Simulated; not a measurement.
# TbAl2Si2, r2SCAN: a self-consistent calculation at fixed positions

Program: an electronic-structure code (development build), plane waves with its own PAW datasets. The cell is a known structure type with other elements put in, at an estimated volume. It was generated, and needn't be a real material.

## Input

Lengths are in Å, energies in eV and positions fractional. Keys for the starting density, mixing and convergence are left out.

```yaml
crystal:
  lattice:
    - [2.10877, 3.652496, 0.0]
    - [-2.10877, 3.652496, 0.0]
    - [0.0, 0.0, 6.68833]
  atoms:
    - { symbol: Tb, position: [0.0, 0.0, 0.0] }
    - { symbol: Al, position: [0.3333, 0.3334, 0.6432] }
    - { symbol: Al, position: [0.6667, 0.6666, 0.3568] }
    - { symbol: Si, position: [0.3333, 0.3334, 0.2617] }
    - { symbol: Si, position: [0.6667, 0.6666, 0.7383] }
kpoints:
  mp_grid: { grid: [5, 5, 3], shift: [0.0, 0.0, 0.5] }
magnetization:
  spin_polarized: false
scf:
  occupations: { method: fermi_dirac }
  lower_state_search: standard
hamiltonian:
  pseudopotentials: { kind: paw }
  xc: r2scan
basis:
  ecutwfc: 500
```

## Result

- Free energy: -12312.4980 eV per cell, -2462.4996 eV per atom (its zero depends on the PAW datasets)
- Energy extrapolated to zero smearing: -12312.4163 eV per cell
- Valence electrons: 33
- k-points at the start of the run: 24
- Spin: not polarised

Electrons near each atom are the smooth valence density's integral over a sphere (radii in Å: Tb 1.40, Al 1.40, Si 1.40). The spheres may overlap, only waves up to 11 Å⁻¹ are summed, and the values aren't ionic charges.

| Atom | Electrons |
|---|---|
| Tb 1 | 16.81 |
| Al 2 | 2.14 |
| Al 3 | 2.14 |
| Si 4 | 3.52 |
| Si 5 | 3.52 |

Long-wave Fourier components of the smooth valence density, as its integral over the cell times exp(-iG·r), in electrons:

| h k l | d, Å | Re | Im |
|---|---|---|---|
| 0 0 1 | 6.688 | 13.6 | 0.00 |
| 0 1 0 | 3.652 | 10.5 | 0.00 |
| 1 0 0 | 3.652 | 10.5 | 0.00 |
| 1 1 0 | 3.652 | 10.5 | 0.00 |
| 0 0 2 | 3.344 | 9.24 | 0.00 |
| 0 1 1 | 3.206 | 11.2 | 0.00 |
| 0 1 -1 | 3.206 | 14.1 | 0.00 |
| 1 0 1 | 3.206 | 11.2 | 0.00 |
| 1 0 -1 | 3.206 | 14.1 | 0.00 |
| 1 1 1 | 3.206 | 14.1 | 0.00 |
| 1 1 -1 | 3.206 | 11.2 | 0.00 |
| 0 1 2 | 2.466 | 10.3 | 0.00 |
| 0 1 -2 | 2.466 | 10.3 | 0.00 |
| 1 0 2 | 2.466 | 10.3 | 0.00 |

This state isn't known to be the ground state.
